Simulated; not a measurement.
# Si4Pt4, a composed functional: a self-consistent calculation at fixed positions

Program: an electronic-structure code (development build), plane waves with its own PAW datasets. The cell is strained, with displaced atoms. It was generated, and needn't be a real material.

## Input

Lengths are in Å, energies in eV and positions fractional. Keys for the starting density, mixing and convergence are left out.

```yaml
crystal:
  lattice:
    - [5.913529, -0.006376, -0.016609]
    - [-0.00601, 5.632946, 0.007726]
    - [-0.01007, 0.004969, 3.594772]
  atoms:
    - { symbol: Si, position: [0.55507, 0.175421, 0.2302] }
    - { symbol: Si, position: [0.414978, 0.854058, 0.709374] }
    - { symbol: Si, position: [0.068541, 0.321872, 0.774091] }
    - { symbol: Si, position: [0.914211, 0.664764, 0.208555] }
    - { symbol: Pt, position: [0.176918, 0.060586, 0.189381] }
    - { symbol: Pt, position: [0.829132, 0.991634, 0.727769] }
    - { symbol: Pt, position: [0.703001, 0.478441, 0.744649] }
    - { symbol: Pt, position: [0.288567, 0.465254, 0.238471] }
kpoints:
  mp_grid: { grid: [3, 3, 5], shift: [0.0, 0.0, 0.0] }
magnetization:
  spin_polarized: false
scf:
  occupations: { method: tetrahedron }
  lower_state_search: "off"
hamiltonian:
  pseudopotentials: { kind: paw }
  xc: { exchange: { b88: 0.46, rpw86: 0.54 }, correlation: vwn5 }
basis:
  ecutwfc: 420
```

## Result

- Free energy: -53334.9307 eV per cell, -6666.8663 eV per atom (its zero depends on the PAW datasets)
- Valence electrons: 88
- k-points at the start of the run: 23
- Spin: not polarised

Electrons near each atom are the smooth valence density's integral over a sphere (radii in Å: Si 1.40, Pt 1.40). The spheres may overlap, only waves up to 11 Å⁻¹ are summed, and the values aren't ionic charges.

| Atom | Electrons |
|---|---|
| Si 1 | 3.96 |
| Si 2 | 3.40 |
| Si 3 | 4.60 |
| Si 4 | 3.74 |
| Pt 5 | 17.68 |
| Pt 6 | 17.30 |
| Pt 7 | 17.34 |
| Pt 8 | 17.58 |

Long-wave Fourier components of the smooth valence density, as the integral over the cell of the density times exp(-iG·r), in electrons:

| h k l | d, Å | Re | Im |
|---|---|---|---|
| 1 0 0 | 5.913 | 6.02 | -0.70 |
| 0 1 0 | 5.633 | -0.31 | -10.7 |
| 1 -1 0 | 4.083 | 22.0 | 0.65 |
| 1 1 0 | 4.074 | 9.03 | -0.37 |
| 0 0 1 | 3.595 | 3.92 | 0.80 |
| 1 0 -1 | 3.079 | 40.0 | -6.32 |
| 1 0 1 | 3.064 | -36.7 | -5.58 |
| 0 1 1 | 3.034 | -3.67 | -0.56 |
| 0 1 -1 | 3.026 | 6.70 | -3.45 |
| 2 0 0 | 2.957 | -28.4 | -0.12 |
| 0 2 0 | 2.817 | 35.0 | 1.13 |
| 1 -1 -1 | 2.706 | 0.72 | 1.78 |
| 1 1 -1 | 2.698 | -3.94 | -11.0 |
| 1 1 1 | 2.693 | 2.52 | 3.80 |

This state isn't known to be the ground state.
